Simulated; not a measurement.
# Pr2Hg2, r2SCAN: a self-consistent calculation at fixed positions

Program: an electronic-structure code (development build), plane waves with its own PAW datasets. The cell matches entry 1523854 of the Crystallography Open Database, at 0.984 times its volume per atom.

## Input

Lengths are in Å, energies in eV and positions fractional. Keys for the starting density, mixing and convergence are left out.

```yaml
crystal:
  lattice:
    - [7.55641793, 0.0, 0.0]
    - [0.0, 3.77820896, 0.0]
    - [0.0, 0.0, 3.77820896]
  atoms:
    - { symbol: Pr, position: [0.25, 0.5, 0.5] }
    - { symbol: Pr, position: [0.75, 0.5, 0.5] }
    - { symbol: Hg, position: [0.0, 0.0, 0.0] }
    - { symbol: Hg, position: [0.5, 0.0, 0.0] }
kpoints:
  mp_grid: { grid: [3, 5, 5], shift: [0.0, 0.5, 0.5] }
magnetization:
  spin_polarized: true
scf:
  occupations: { method: methfessel_paxton, width: 0.0738 }
hamiltonian:
  pseudopotentials: { kind: paw }
  xc: r2scan
basis:
  ecutwfc: 500
```

## Result

- Free energy: -41555.3504 eV per cell, -10388.8376 eV per atom (its zero depends on the PAW datasets)
- Energy extrapolated to zero smearing: -41555.3499 eV per cell
- Valence electrons: 66
- k-points at the start of the run: 12
- Spin: collinear
- Total spin moment of the cell: about 5.2 μB

Electrons near each atom are the smooth valence density's integral over a sphere (radii in Å: Pr 1.40, Hg 1.40). The spheres may overlap, only waves up to 11 Å⁻¹ are summed, and the values aren't ionic charges. The spin moments are the program's own, from other spheres that don't overlap.

| Atom | Electrons | Spin moment, μB |
|---|---|---|
| Pr 1 | 10.45 | 2.38 |
| Pr 2 | 10.45 | 2.38 |
| Hg 3 | 18.74 | 0.04 |
| Hg 4 | 18.74 | 0.04 |

Long-wave Fourier components of the smooth valence density, as its integral over the cell times exp(-iG·r), in electrons:

| h k l | d, Å | Re | Im |
|---|---|---|---|
| 2 0 0 | 3.778 | 14.7 | 0.00 |
| 0 0 1 | 3.778 | 14.8 | 0.00 |
| 0 1 0 | 3.778 | 14.8 | 0.00 |
| 2 0 1 | 2.672 | 31.9 | 0.00 |
| 2 0 -1 | 2.672 | 31.9 | 0.00 |
| 2 1 0 | 2.672 | 31.9 | 0.00 |
| 2 -1 0 | 2.672 | 31.9 | 0.00 |
| 0 1 1 | 2.672 | 31.9 | 0.00 |
| 0 1 -1 | 2.672 | 31.9 | 0.00 |
| 2 1 1 | 2.181 | 10.9 | 0.00 |
| 2 1 -1 | 2.181 | 10.9 | 0.00 |
| 2 -1 1 | 2.181 | 10.9 | 0.00 |
| 2 -1 -1 | 2.181 | 10.9 | 0.00 |
| 4 0 0 | 1.889 | 18.1 | 0.00 |

This state isn't known to be the ground state. An open f shell has many self-consistent states, and a run often ends in a higher one.
